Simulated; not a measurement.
# CdPtC6N6, a composed functional: a self-consistent calculation at fixed positions

Program: an electronic-structure code (development build), plane waves with its own PAW datasets. The cell is strained, with displaced atoms. It was generated, and needn't be a real material.

## Input

Lengths are in Å, energies in eV and positions fractional. Keys for the starting density, mixing and convergence are left out.

```yaml
crystal:
  lattice:
    - [0.02016431, 5.42520899, 5.46110474]
    - [5.74161743, -0.10243512, 5.58370417]
    - [5.62234029, 5.42853128, 0.01684202]
  atoms:
    - { symbol: Cd, position: [0.50744831, 0.51024267, 0.48352745] }
    - { symbol: Pt, position: [0.99349386, 0.01815049, 0.9913717] }
    - { symbol: C, position: [0.17436355, 0.19877483, 0.81227029] }
    - { symbol: C, position: [0.81803493, 0.81583814, 0.20177054] }
    - { symbol: C, position: [0.8029971, 0.18082662, 0.20289878] }
    - { symbol: C, position: [0.1923118, 0.81825835, 0.81778643] }
    - { symbol: C, position: [0.18368001, 0.8166226, 0.19316113] }
    - { symbol: C, position: [0.80885588, 0.19345724, 0.81336328] }
    - { symbol: "N", position: [0.27870358, 0.29068358, 0.72770245] }
    - { symbol: "N", position: [0.7118585, 0.70325332, 0.28647401] }
    - { symbol: "N", position: [0.71173641, 0.27042536, 0.29881778] }
    - { symbol: "N", position: [0.29600271, 0.69517364, 0.7139406] }
    - { symbol: "N", position: [0.27907783, 0.70468559, 0.29730755] }
    - { symbol: "N", position: [0.71784018, 0.28138375, 0.72180705] }
kpoints:
  mp_grid: { grid: [3, 3, 3], shift: [0.0, 0.5, 0.0] }
magnetization:
  spin_polarized: false
scf:
  occupations: { method: gaussian, width: 0.0149 }
  lower_state_search: "off"
hamiltonian:
  pseudopotentials: { kind: paw }
  xc: { exchange: r2scan, correlation: pbe }
basis:
  ecutwfc: 500
```

## Result

- Free energy: -24612.5661 eV per cell, -1758.0404 eV per atom (its zero depends on the PAW datasets)
- Energy extrapolated to zero smearing: -24612.5661 eV per cell
- Valence electrons: 92
- k-points at the start of the run: 14
- Spin: not polarised

Electrons near each atom are the smooth valence density's integral over a sphere (radii in Å: Cd 1.40, Pt 1.40, C 1.06, N 1.02). The spheres may overlap, only waves up to 11 Å⁻¹ are summed, and the values aren't ionic charges.

| Atom | Electrons |
|---|---|
| Cd 1 | 18.56 |
| Pt 2 | 17.48 |
| C 3 | 5.00 |
| C 4 | 4.36 |
| C 5 | 5.06 |
| C 6 | 4.09 |
| C 7 | 4.84 |
| C 8 | 5.41 |
| N 9 | 5.51 |
| N 10 | 5.20 |
| N 11 | 5.61 |
| N 12 | 4.99 |
| N 13 | 5.50 |
| N 14 | 5.77 |

Long-wave Fourier components of the smooth valence density, as its integral over the cell times exp(-iG·r), in electrons:

| h k l | d, Å | Re | Im |
|---|---|---|---|
| 0 1 0 | 6.544 | -1.10 | -1.30 |
| 1 1 1 | 6.384 | -0.15 | -0.70 |
| 0 0 1 | 6.363 | -1.07 | -0.93 |
| 1 0 0 | 6.354 | -0.27 | 1.62 |
| 0 1 1 | 5.670 | 51.4 | -1.82 |
| 1 1 0 | 5.512 | 51.0 | -1.99 |
| 1 0 1 | 5.477 | 50.4 | 1.62 |
| 1 2 1 | 4.002 | 21.2 | -3.60 |
| 1 -1 0 | 3.974 | 19.8 | 3.71 |
| 0 1 -1 | 3.922 | 19.0 | -4.36 |
| 1 1 2 | 3.905 | 19.6 | 2.10 |
| 1 0 -1 | 3.904 | 19.6 | -2.94 |
| 2 1 1 | 3.849 | 20.0 | -0.68 |
| 0 2 1 | 3.446 | -3.13 | -1.12 |

This state isn't known to be the ground state.
